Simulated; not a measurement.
# O8Rb4H2, PBE: a self-consistent calculation at fixed positions

Program: an electronic-structure code (development build), plane waves with its own PAW datasets. The cell is a known structure type with other elements put in, then strained and with its atoms displaced. It was generated, and needn't be a real material.

## Input

Lengths are in Å, energies in eV and positions fractional. Keys for the starting density, mixing and convergence are left out.

```yaml
crystal:
  lattice:
    - [0.030872, 6.336232, -0.03256]
    - [6.307722, -3.136578, 0.011416]
    - [3.374264, 0.053429, -7.073697]
  atoms:
    - { symbol: O, position: [0.085088, 0.173768, 0.65096] }
    - { symbol: O, position: [0.911619, 0.834319, 0.350419] }
    - { symbol: Rb, position: [0.50537, 0.034578, 0.752798] }
    - { symbol: Rb, position: [0.470765, 0.951894, 0.252756] }
    - { symbol: O, position: [0.384694, 0.280272, 0.917589] }
    - { symbol: O, position: [0.096615, 0.720762, 0.074431] }
    - { symbol: O, position: [0.618232, 0.718489, 0.078231] }
    - { symbol: O, position: [0.903094, 0.278168, 0.934767] }
    - { symbol: O, position: [0.329949, 0.678259, 0.622183] }
    - { symbol: O, position: [0.664399, 0.328418, 0.370024] }
    - { symbol: H, position: [0.184407, 0.345413, 0.770549] }
    - { symbol: H, position: [0.831965, 0.657376, 0.222556] }
    - { symbol: Rb, position: [0.837664, 0.691362, 0.732424] }
    - { symbol: Rb, position: [0.145955, 0.300595, 0.262913] }
kpoints:
  mp_grid: { grid: [3, 3, 3], shift: [0.5, 0.0, 0.5] }
magnetization:
  spin_polarized: false
scf:
  occupations: { method: fermi_dirac }
  lower_state_search: "off"
hamiltonian:
  pseudopotentials: { kind: paw }
  xc: pbe
basis:
  ecutwfc: 420
```

## Result

- Free energy: -17613.4718 eV per cell, -1258.1051 eV per atom (its zero depends on the PAW datasets)
- Energy extrapolated to zero smearing: -17612.8002 eV per cell
- Valence electrons: 86
- k-points at the start of the run: 14
- Spin: not polarised

Electrons near each atom are the smooth valence density's integral over a sphere (radii in Å: O 0.95, Rb 1.40, H 0.66). The spheres may overlap, only waves up to 11 Å⁻¹ are summed, and the values aren't ionic charges.

| Atom | Electrons |
|---|---|
| O 1 | 5.25 |
| O 2 | 5.25 |
| Rb 3 | 7.47 |
| Rb 4 | 7.47 |
| O 5 | 5.23 |
| O 6 | 5.22 |
| O 7 | 5.21 |
| O 8 | 5.20 |
| O 9 | 5.24 |
| O 10 | 5.23 |
| H 11 | 0.35 |
| H 12 | 0.35 |
| Rb 13 | 7.47 |
| Rb 14 | 7.47 |

Long-wave Fourier components of the smooth valence density, as its integral over the cell times exp(-iG·r), in electrons:

| h k l | d, Å | Re | Im |
|---|---|---|---|
| 0 0 1 | 7.071 | 4.49 | -0.36 |
| 0 1 1 | 5.837 | -0.32 | -0.58 |
| 0 1 0 | 5.705 | 4.00 | 0.42 |
| 1 0 0 | 5.550 | -0.27 | -0.58 |
| 1 -1 0 | 5.529 | -0.15 | -0.25 |
| 1 0 1 | 4.919 | 0.22 | -0.60 |
| 1 -1 -1 | 4.851 | -1.41 | -0.43 |
| 1 -1 1 | 3.986 | -1.75 | 0.25 |
| 1 0 -1 | 3.965 | -3.19 | 0.90 |
| 0 1 2 | 3.836 | 8.67 | 0.72 |
| 0 1 -1 | 3.724 | -5.83 | -0.37 |
| 0 0 2 | 3.535 | -12.8 | -0.19 |
| 1 1 1 | 3.510 | -4.87 | -1.01 |
| 1 -2 -1 | 3.475 | -4.56 | -0.11 |

This state isn't known to be the ground state.
